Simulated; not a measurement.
# Cs2Br6Cd2, a composed functional: a self-consistent calculation at fixed positions

Program: an electronic-structure code (development build), plane waves with its own PAW datasets. The cell is strained, with displaced atoms. It was generated, and needn't be a real material.

## Input

Lengths are in Å, energies in eV and positions fractional. Keys for the starting density, mixing and convergence are left out.

```yaml
crystal:
  lattice:
    - [8.184106, 0.012729, -0.154809]
    - [-4.08103, 6.521716, 0.37519]
    - [-0.132457, 0.294206, 6.739944]
  atoms:
    - { symbol: Cs, position: [0.682202, 0.358056, 0.25441] }
    - { symbol: Cs, position: [0.340765, 0.682721, 0.721564] }
    - { symbol: Br, position: [0.162628, 0.813166, 0.272934] }
    - { symbol: Br, position: [0.357037, 0.218755, 0.741311] }
    - { symbol: Br, position: [0.17955, 0.335061, 0.282419] }
    - { symbol: Br, position: [0.836691, 0.183377, 0.711316] }
    - { symbol: Br, position: [0.640852, 0.839326, 0.257061] }
    - { symbol: Br, position: [0.858119, 0.667128, 0.794188] }
    - { symbol: Cd, position: [0.023149, 0.970089, 0.000403] }
    - { symbol: Cd, position: [0.992906, 0.033394, 0.489808] }
kpoints:
  mp_grid: { grid: [3, 3, 3], shift: [0.5, 0.0, 0.5] }
magnetization:
  spin_polarized: false
scf:
  occupations: { method: fermi_dirac, width: 0.0612 }
  lower_state_search: "off"
hamiltonian:
  pseudopotentials: { kind: paw }
  xc: { exchange: { pbe: 0.29, slater: 0.71 }, correlation: lda }
basis:
  ecutwfc: 420
```

## Result

- Free energy: -43888.3723 eV per cell, -4388.8372 eV per atom (its zero depends on the PAW datasets)
- Energy extrapolated to zero smearing: -43888.3723 eV per cell
- Valence electrons: 100
- k-points at the start of the run: 14
- Spin: not polarised

Electrons near each atom are the smooth valence density's integral over a sphere (radii in Å: Cs 1.40, Br 1.40, Cd 1.40). The spheres may overlap, only waves up to 11 Å⁻¹ are summed, and the values aren't ionic charges.

| Atom | Electrons |
|---|---|
| Cs 1 | 6.67 |
| Cs 2 | 6.67 |
| Br 3 | 6.06 |
| Br 4 | 6.03 |
| Br 5 | 6.17 |
| Br 6 | 6.05 |
| Br 7 | 6.02 |
| Br 8 | 6.08 |
| Cd 9 | 18.58 |
| Cd 10 | 18.71 |

Long-wave Fourier components of the smooth valence density, as its integral over the cell times exp(-iG·r), in electrons:

| h k l | d, Å | Re | Im |
|---|---|---|---|
| 1 0 0 | 6.944 | 34.5 | -2.12 |
| 1 -1 0 | 6.908 | 32.2 | -1.16 |
| 0 0 1 | 6.716 | -3.85 | -1.53 |
| 0 1 0 | 6.509 | 31.3 | -0.22 |
| 1 -1 -1 | 5.020 | 1.38 | -12.3 |
| 0 1 1 | 4.897 | -0.24 | 7.11 |
| 1 0 1 | 4.863 | 1.24 | -1.70 |
| 1 0 -1 | 4.793 | -0.83 | 0.02 |
| 1 -1 1 | 4.633 | 0.83 | -13.5 |
| 0 1 -1 | 4.479 | -0.84 | 9.51 |
| 2 -1 0 | 4.090 | 29.6 | -6.42 |
| 1 1 0 | 3.842 | 31.2 | -1.11 |
| 1 -2 0 | 3.824 | 26.9 | 4.80 |
| 2 -1 -1 | 3.555 | 0.35 | -9.89 |

This state isn't known to be the ground state.
